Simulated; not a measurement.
# Cl8Tb5, PBE: a self-consistent calculation at fixed positions

Program: an electronic-structure code (development build), plane waves with its own PAW datasets. The cell is a known structure type with other elements put in, then strained and with its atoms displaced. It was generated, and needn't be a real material.

## Input

Lengths are in Å, energies in eV and positions fractional. Keys for the starting density, mixing and convergence are left out.

```yaml
crystal:
  lattice:
    - [0.012227, 3.748033, 0.073636]
    - [1.134895, -1.683809, 9.374119]
    - [9.737984, -1.841214, -0.048832]
  atoms:
    - { symbol: Cl, position: [0.961013, 0.166641, 0.764124] }
    - { symbol: Cl, position: [0.039848, 0.83536, 0.243287] }
    - { symbol: Tb, position: [0.849727, 0.365922, 0.318481] }
    - { symbol: Tb, position: [0.174263, 0.634113, 0.674691] }
    - { symbol: Cl, position: [0.617632, 0.176587, 0.094078] }
    - { symbol: Cl, position: [0.357016, 0.822626, 0.902402] }
    - { symbol: Tb, position: [0.512692, 0.643501, 0.389126] }
    - { symbol: Tb, position: [0.496292, 0.353892, 0.60261] }
    - { symbol: Cl, position: [0.309959, 0.499335, 0.150485] }
    - { symbol: Cl, position: [0.680706, 0.49548, 0.843301] }
    - { symbol: Cl, position: [0.286419, 0.160447, 0.426018] }
    - { symbol: Cl, position: [0.706306, 0.839532, 0.566745] }
    - { symbol: Tb, position: [0.004475, 7.6e-05, 0.006588] }
kpoints:
  mp_grid: { grid: [5, 2, 2], shift: [0.0, 0.0, 0.0] }
magnetization:
  spin_polarized: false
scf:
  occupations: { method: fermi_dirac }
  lower_state_search: "off"
hamiltonian:
  pseudopotentials: { kind: paw }
  xc: pbe
basis:
  ecutwfc: 420
```

## Result

- Free energy: -58353.8885 eV per cell, -4488.7607 eV per atom (its zero depends on the PAW datasets)
- Energy extrapolated to zero smearing: -58351.8666 eV per cell
- Valence electrons: 151
- k-points at the start of the run: 12
- Spin: not polarised

Electrons near each atom are the smooth valence density's integral over a sphere (radii in Å: Cl 1.28, Tb 1.40). The spheres may overlap, only waves up to 11 Å⁻¹ are summed, and the values aren't ionic charges.

| Atom | Electrons |
|---|---|
| Cl 1 | 6.26 |
| Cl 2 | 6.27 |
| Tb 3 | 16.94 |
| Tb 4 | 16.92 |
| Cl 5 | 6.27 |
| Cl 6 | 6.25 |
| Tb 7 | 16.95 |
| Tb 8 | 16.94 |
| Cl 9 | 6.26 |
| Cl 10 | 6.25 |
| Cl 11 | 6.25 |
| Cl 12 | 6.25 |
| Tb 13 | 16.88 |

Long-wave Fourier components of the smooth valence density, as its integral over the cell times exp(-iG·r), in electrons:

| h k l | d, Å | Re | Im |
|---|---|---|---|
| 0 0 1 | 9.675 | -18.5 | -1.80 |
| 0 1 0 | 9.407 | -21.5 | -0.42 |
| 0 1 1 | 7.185 | 29.0 | -0.68 |
| 0 1 -1 | 6.376 | 40.2 | -0.23 |
| 0 0 2 | 4.837 | -0.24 | -0.90 |
| 0 2 0 | 4.703 | -1.14 | 0.26 |
| 0 1 2 | 4.527 | 20.1 | -0.85 |
| 0 2 1 | 4.443 | 34.4 | -0.73 |
| 0 1 -2 | 4.108 | 30.4 | 0.28 |
| 0 2 -1 | 4.045 | 16.1 | 0.68 |
| 1 0 0 | 3.653 | -2.48 | -1.34 |
| 1 0 -1 | 3.619 | 11.3 | 1.16 |
| 1 -1 -1 | 3.597 | -1.56 | 0.17 |
| 0 2 2 | 3.593 | 14.8 | -0.93 |

This state isn't known to be the ground state.
